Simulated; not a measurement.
# Tl2Sb2Se4, a composed functional: a self-consistent calculation at fixed positions

Program: an electronic-structure code (development build), plane waves with its own PAW datasets. The cell is a known structure type with other elements put in, then strained and with its atoms displaced. It was generated, and needn't be a real material.

## Input

Lengths are in Å, energies in eV and positions fractional. Keys for the starting density, mixing and convergence are left out.

```yaml
crystal:
  lattice:
    - [0.070426, -0.09782, 6.54477]
    - [4.118845, -4.431784, 3.377955]
    - [4.142563, 4.525928, -3.289574]
  atoms:
    - { symbol: Tl, position: [0.241443, 0.011139, 0.003159] }
    - { symbol: Tl, position: [0.750616, 0.002311, 0.003467] }
    - { symbol: Sb, position: [0.744544, 0.506641, 0.502911] }
    - { symbol: Sb, position: [0.250201, 0.504804, 0.502704] }
    - { symbol: Se, position: [0.658784, 0.514249, 0.811576] }
    - { symbol: Se, position: [0.147219, 0.183267, 0.489154] }
    - { symbol: Se, position: [0.351303, 0.497936, 0.183158] }
    - { symbol: Se, position: [0.835279, 0.823396, 0.490313] }
kpoints:
  mp_grid: { grid: [4, 3, 3], shift: [0.5, 0.5, 0.5] }
magnetization:
  spin_polarized: false
scf:
  occupations: { method: cold, width: 0.0847 }
  lower_state_search: "off"
hamiltonian:
  pseudopotentials: { kind: paw }
  xc: { exchange: rpw86, correlation: lda }
basis:
  ecutwfc: 420
```

## Result

- Free energy: -58593.8666 eV per cell, -7324.2333 eV per atom (its zero depends on the PAW datasets)
- Energy extrapolated to zero smearing: -58593.8683 eV per cell
- Valence electrons: 120
- k-points at the start of the run: 18
- Spin: not polarised

Electrons near each atom are the smooth valence density's integral over a sphere (radii in Å: Tl 1.40, Sb 1.40, Se 1.40). The spheres may overlap, only waves up to 11 Å⁻¹ are summed, and the values aren't ionic charges.

| Atom | Electrons |
|---|---|
| Tl 1 | 11.19 |
| Tl 2 | 11.18 |
| Sb 3 | 13.36 |
| Sb 4 | 13.29 |
| Se 5 | 15.19 |
| Se 6 | 15.13 |
| Se 7 | 15.13 |
| Se 8 | 15.15 |

Long-wave Fourier components of the smooth valence density, as its integral over the cell times exp(-iG·r), in electrons:

| h k l | d, Å | Re | Im |
|---|---|---|---|
| 0 0 1 | 6.109 | -21.3 | -1.68 |
| 0 1 0 | 5.973 | -20.2 | 0.84 |
| 1 1 -1 | 5.337 | -1.91 | 0.95 |
| 1 0 0 | 5.190 | -0.17 | 1.37 |
| 1 1 0 | 5.183 | 0.62 | -1.51 |
| 1 0 -1 | 5.074 | 0.40 | -0.52 |
| 0 1 -1 | 4.428 | 21.1 | 0.63 |
| 0 1 1 | 4.129 | 17.4 | -2.53 |
| 1 1 -2 | 3.398 | -34.9 | 3.55 |
| 1 2 -1 | 3.382 | 37.5 | -2.99 |
| 1 0 1 | 3.352 | -35.2 | -1.20 |
| 1 1 1 | 3.280 | 34.4 | -0.06 |
| 1 -1 0 | 3.277 | 38.3 | 1.91 |
| 1 2 0 | 3.273 | -34.5 | 0.93 |

This state isn't known to be the ground state.
